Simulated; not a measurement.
# InO6Hg2Zn, a composed functional: a self-consistent calculation at fixed positions

Program: an electronic-structure code (development build), plane waves with its own PAW datasets. The cell is a known structure type with other elements put in, then strained and with its atoms displaced. It was generated, and needn't be a real material.

## Input

Lengths are in Å, energies in eV and positions fractional. Keys for the starting density, mixing and convergence are left out.

```yaml
crystal:
  lattice:
    - [-0.10854, 5.701184, -0.019109]
    - [5.694879, -0.10854, 0.115444]
    - [2.710337, 2.810033, -4.031138]
  atoms:
    - { symbol: In, position: [0.504614, 0.46838, 0.998745] }
    - { symbol: O, position: [0.231157, 0.265996, 0.4941] }
    - { symbol: O, position: [0.747387, 0.745074, 0.500826] }
    - { symbol: O, position: [0.237248, 0.297399, 0.97012] }
    - { symbol: O, position: [0.24338, 0.760675, 0.020145] }
    - { symbol: O, position: [0.739763, 0.680351, 0.075875] }
    - { symbol: O, position: [0.695415, 0.228366, 0.01895] }
    - { symbol: Hg, position: [0.742422, 0.262821, 0.520777] }
    - { symbol: Hg, position: [0.296401, 0.750176, 0.449132] }
    - { symbol: Zn, position: [0.974503, 0.994026, 0.033089] }
kpoints:
  mp_grid: { grid: [4, 4, 5], shift: [0.5, 0.5, 0.0] }
magnetization:
  spin_polarized: false
scf:
  occupations: { method: fermi_dirac }
  lower_state_search: "off"
hamiltonian:
  pseudopotentials: { kind: paw }
  xc: { exchange: { slater: 0.23, pbe: 0.77 }, correlation: pbe }
basis:
  ecutwfc: 420
```

## Result

- Free energy: -39659.0946 eV per cell, -3965.9095 eV per atom (its zero depends on the PAW datasets)
- Energy extrapolated to zero smearing: -39658.9276 eV per cell
- Valence electrons: 101
- k-points at the start of the run: 40
- Spin: not polarised

Electrons near each atom are the smooth valence density's integral over a sphere (radii in Å: In 1.40, O 0.95, Hg 1.40, Zn 1.40). The spheres may overlap, only waves up to 11 Å⁻¹ are summed, and the values aren't ionic charges.

| Atom | Electrons |
|---|---|
| In 1 | 12.67 |
| O 2 | 5.46 |
| O 3 | 5.53 |
| O 4 | 5.58 |
| O 5 | 5.41 |
| O 6 | 5.48 |
| O 7 | 5.67 |
| Hg 8 | 18.21 |
| Hg 9 | 18.22 |
| Zn 10 | 11.73 |

Long-wave Fourier components of the smooth valence density, as its integral over the cell times exp(-iG·r), in electrons:

| h k l | d, Å | Re | Im |
|---|---|---|---|
| 0 1 0 | 4.756 | -4.53 | -1.80 |
| 1 0 1 | 4.683 | -0.57 | -0.66 |
| 1 0 0 | 4.658 | -6.38 | 2.29 |
| 0 1 1 | 4.579 | 9.72 | -3.37 |
| 1 -1 0 | 4.104 | -1.51 | 0.94 |
| 0 0 1 | 4.077 | -1.27 | -7.50 |
| 1 1 1 | 3.951 | -1.50 | 5.08 |
| 1 -1 1 | 2.942 | 29.1 | -4.23 |
| 1 1 0 | 2.872 | 30.1 | -0.58 |
| 2 0 1 | 2.849 | 31.1 | -3.86 |
| 1 -1 -1 | 2.846 | 27.6 | -4.69 |
| 0 2 1 | 2.844 | 29.5 | 2.07 |
| 1 1 2 | 2.804 | 28.8 | 0.64 |
| 0 1 -1 | 2.492 | -6.17 | 0.06 |

This state isn't known to be the ground state.
